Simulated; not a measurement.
# HgRe2Br2, a composed functional: a self-consistent calculation at fixed positions

Program: an electronic-structure code (development build), plane waves with its own PAW datasets. The cell is a known structure type with other elements put in, at an estimated volume. It was generated, and needn't be a real material.

## Input

Lengths are in Å, energies in eV and positions fractional. Keys for the starting density, mixing and convergence are left out.

```yaml
crystal:
  lattice:
    - [4.41249056, 4.41249056, 0.0]
    - [4.41249056, -4.41249056, 0.0]
    - [0.0, 0.0, -4.41249056]
  atoms:
    - { symbol: Hg, position: [0.0, 0.0, 0.0] }
    - { symbol: Re, position: [0.25, 0.75, 0.0], spin: 1.4 }
    - { symbol: Re, position: [0.75, 0.25, 0.0], spin: 1.4 }
    - { symbol: Br, position: [0.25, 0.25, 0.5] }
    - { symbol: Br, position: [0.75, 0.75, 0.5] }
  symmetry: { detect: false, time_reversal: true }
kpoints:
  mp_grid: { grid: [2, 2, 2], shift: [0, 0, 0] }
magnetization:
  spin_polarized: true
scf:
  occupations: { method: gaussian, width: 0.0157 }
hamiltonian:
  pseudopotentials: { kind: paw }
  xc:
    exchange: hjs_pbesol
    correlation: pbesol
    exx: { coeff: 0.308, omega: 0.153 }
basis:
  ecutwfc: 420
```

## Result

The hybrid ran on the mesh above. Its free energy and density were then corrected to a 3×3×4 mesh, by adding the change that a PBEsol run showed between the two meshes.

- Free energy: -40775.2293 eV per cell, -8155.0459 eV per atom (its zero depends on the PAW datasets)
- Valence electrons: 64
- k-points at the start of the run: 8
- Spin: collinear
- Total spin moment of the cell: about 0.0 μB

Electrons near each atom are the smooth valence density's integral over a sphere (radii in Å: Hg 1.40, Re 1.40, Br 1.40). The spheres may overlap, only waves up to 11 Å⁻¹ are summed, and the values aren't ionic charges. The spin moments are the program's own, from other spheres that don't overlap.

| Atom | Electrons | Spin moment, μB |
|---|---|---|
| Hg 1 | 19.42 | 0.00 |
| Re 2 | 13.35 | -2.69 |
| Re 3 | 13.35 | 2.69 |
| Br 4 | 6.00 | 0.00 |
| Br 5 | 6.00 | 0.00 |

Long-wave Fourier components of the smooth valence density, as its integral over the cell times exp(-iG·r), in electrons:

| h k l | d, Å | Re | Im |
|---|---|---|---|
| 0 1 0 | 6.240 | 17.8 | 0.00 |
| 1 0 0 | 6.240 | 17.8 | 0.00 |
| 0 0 1 | 4.412 | 28.2 | 0.00 |
| 1 1 0 | 4.412 | 28.2 | 0.00 |
| 1 -1 0 | 4.412 | 3.56 | 0.00 |
| 0 1 1 | 3.603 | 14.4 | 0.00 |
| 0 1 -1 | 3.603 | 14.4 | 0.00 |
| 1 0 1 | 3.603 | 14.4 | 0.00 |
| 1 0 -1 | 3.603 | 14.4 | 0.00 |
| 0 2 0 | 3.120 | -10.2 | 0.00 |
| 1 1 1 | 3.120 | 36.2 | 0.00 |
| 1 1 -1 | 3.120 | 36.2 | 0.00 |
| 1 -1 1 | 3.120 | -10.2 | 0.00 |
| 1 -1 -1 | 3.120 | -10.2 | 0.00 |

This state isn't known to be the ground state.
